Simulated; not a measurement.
# As2Mn2Pr2, PBE +U: a self-consistent calculation at fixed positions

Program: an electronic-structure code (development build), plane waves with its own PAW datasets. The cell is a known structure type with other elements put in, at an estimated volume. It was generated, and needn't be a real material.

## Input

Lengths are in Å, energies in eV and positions fractional. Keys for the starting density, mixing and convergence are left out.

```yaml
crystal:
  lattice:
    - [4.384515, 0.0, 0.0]
    - [0.0, 4.384515, 0.0]
    - [0.0, 0.0, 7.377368]
  atoms:
    - { symbol: As, position: [0.0, 0.5, 0.213] }
    - { symbol: As, position: [0.5, 0.0, 0.787] }
    - { symbol: Mn, position: [0.0, 0.0, 0.0] }
    - { symbol: Mn, position: [0.5, 0.5, 0.0] }
    - { symbol: Pr, position: [0.0, 0.5, 0.64] }
    - { symbol: Pr, position: [0.5, 0.0, 0.36] }
kpoints:
  mp_grid: { grid: [4, 4, 3], shift: [0.5, 0.5, 0.0] }
magnetization:
  spin_polarized: false
scf:
  occupations: { method: gaussian, width: 0.1041 }
hamiltonian:
  pseudopotentials: { kind: paw }
  xc: pbe
  hubbard:
    projectors: all-electron-ortho-atomic
    sites:
      - { species: Mn, l: d, u_eff: 4.64 }
      - { species: Pr, l: f, u_eff: 6.57 }
basis:
  ecutwfc: 420
```

## Result

- Free energy: -31367.6484 eV per cell, -5227.9414 eV per atom (its zero depends on the PAW datasets)
- Energy extrapolated to zero smearing: -31367.6345 eV per cell
- Valence electrons: 86
- k-points at the start of the run: 24 (the crystal's symmetry wasn't imposed)
- Spin: not polarised

Electrons near each atom are the smooth valence density's integral over a sphere (radii in Å: As 1.40, Mn 1.40, Pr 1.40). The spheres may overlap, only waves up to 11 Å⁻¹ are summed, and the values aren't ionic charges.

| Atom | Electrons |
|---|---|
| As 1 | 14.09 |
| As 2 | 14.09 |
| Mn 3 | 14.15 |
| Mn 4 | 14.15 |
| Pr 5 | 10.32 |
| Pr 6 | 10.34 |

Eigenvalues of the Hubbard occupation matrices (for one spin):

- Mn 3 3d: 0.07 0.08 0.90 0.92 0.92
- Mn 4 3d: 0.05 0.08 0.90 0.93 0.94
- Pr 5 4f: 0.00 0.00 0.00 0.01 0.01 0.01 0.99
- Pr 6 4f: 0.00 0.00 0.00 0.01 0.01 0.01 0.99

Long-wave Fourier components of the smooth valence density, as its integral over the cell times exp(-iG·r), in electrons:

| h k l | d, Å | Re | Im |
|---|---|---|---|
| 0 0 1 | 7.377 | 20.3 | 0.02 |
| 0 1 0 | 4.385 | 0.01 | 0.02 |
| 0 1 1 | 3.769 | 0.02 | 11.1 |
| 0 1 -1 | 3.769 | 0.00 | -11.1 |
| 1 0 1 | 3.769 | 0.02 | -11.2 |
| 1 0 -1 | 3.769 | 0.01 | 11.2 |
| 0 0 2 | 3.689 | 0.24 | 0.04 |
| 1 1 0 | 3.100 | -10.9 | -0.03 |
| 1 -1 0 | 3.100 | -10.9 | 0.03 |
| 1 1 1 | 2.858 | 22.3 | -0.02 |
| 1 1 -1 | 2.858 | 22.2 | -0.03 |
| 1 -1 1 | 2.858 | 22.2 | 0.03 |
| 1 -1 -1 | 2.858 | 22.3 | 0.02 |
| 0 1 2 | 2.823 | 0.02 | 18.4 |

This state isn't known to be the ground state.
